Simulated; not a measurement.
# AsNi2Li3Ti6, a composed functional: a self-consistent calculation at fixed positions

Program: an electronic-structure code (development build), plane waves with its own PAW datasets. The cell is a known structure type with other elements put in, at an estimated volume. It was generated, and needn't be a real material.

## Input

Lengths are in Å, energies in eV and positions fractional. Keys for the starting density, mixing and convergence are left out.

```yaml
crystal:
  lattice:
    - [2.808478, 4.859511, 0.0]
    - [2.808478, -4.859511, 0.0]
    - [1.883861, 0.0, -5.262857]
  atoms:
    - { symbol: As, position: [0.0, 0.0, 0.0] }
    - { symbol: Ni, position: [0.3337, 0.6663, 0.0] }
    - { symbol: Ni, position: [0.6663, 0.3337, 0.0] }
    - { symbol: Li, position: [0.164, 0.836, 0.5] }
    - { symbol: Li, position: [0.836, 0.164, 0.5] }
    - { symbol: Li, position: [0.5, 0.5, 0.5] }
    - { symbol: Ti, position: [0.7632, 0.7632, 0.771] }
    - { symbol: Ti, position: [0.2368, 0.2368, 0.229] }
    - { symbol: Ti, position: [0.4083, 0.0873, 0.7717] }
    - { symbol: Ti, position: [0.9127, 0.5917, 0.2283] }
    - { symbol: Ti, position: [0.5917, 0.9127, 0.2283] }
    - { symbol: Ti, position: [0.0873, 0.4083, 0.7717] }
kpoints:
  mp_grid: { grid: [4, 4, 4], shift: [0.5, 0.5, 0.0] }
magnetization:
  spin_polarized: false
scf:
  occupations: { method: fermi_dirac }
  lower_state_search: "off"
hamiltonian:
  pseudopotentials: { kind: paw }
  xc: { exchange: r2scan, correlation: pbesol }
basis:
  ecutwfc: 500
```

## Result

- Free energy: -32222.1004 eV per cell, -2685.1750 eV per atom (its zero depends on the PAW datasets)
- Energy extrapolated to zero smearing: -32221.8829 eV per cell
- Valence electrons: 132
- k-points at the start of the run: 22
- Spin: not polarised

Electrons near each atom are the smooth valence density's integral over a sphere (radii in Å: As 1.40, Ni 1.38, Li 1.40, Ti 1.40). The spheres may overlap, only waves up to 11 Å⁻¹ are summed, and the values aren't ionic charges.

| Atom | Electrons |
|---|---|
| As 1 | 15.92 |
| Ni 2 | 18.62 |
| Ni 3 | 18.62 |
| Li 4 | 3.61 |
| Li 5 | 3.61 |
| Li 6 | 3.65 |
| Ti 7 | 11.56 |
| Ti 8 | 11.56 |
| Ti 9 | 11.50 |
| Ti 10 | 11.50 |
| Ti 11 | 11.50 |
| Ti 12 | 11.50 |

Long-wave Fourier components of the smooth valence density, as its integral over the cell times exp(-iG·r), in electrons:

| h k l | d, Å | Re | Im |
|---|---|---|---|
| 0 0 1 | 5.263 | 46.3 | 0.00 |
| 1 -1 0 | 4.859 | -0.36 | 0.00 |
| 0 1 0 | 4.645 | -1.46 | 0.00 |
| 1 0 0 | 4.645 | -1.46 | 0.00 |
| 0 1 1 | 4.144 | -2.04 | 0.00 |
| 1 0 1 | 4.144 | -2.04 | 0.00 |
| 1 -1 1 | 3.570 | -3.21 | 0.00 |
| 1 -1 -1 | 3.570 | -3.21 | 0.00 |
| 0 1 -1 | 3.062 | -4.40 | 0.00 |
| 1 0 -1 | 3.062 | -4.40 | 0.00 |
| 1 1 1 | 2.766 | 23.6 | 0.00 |
| 1 -2 0 | 2.763 | 31.3 | 0.00 |
| 2 -1 0 | 2.763 | 31.3 | 0.00 |
| 0 1 2 | 2.651 | -4.36 | 0.00 |

This state isn't known to be the ground state.
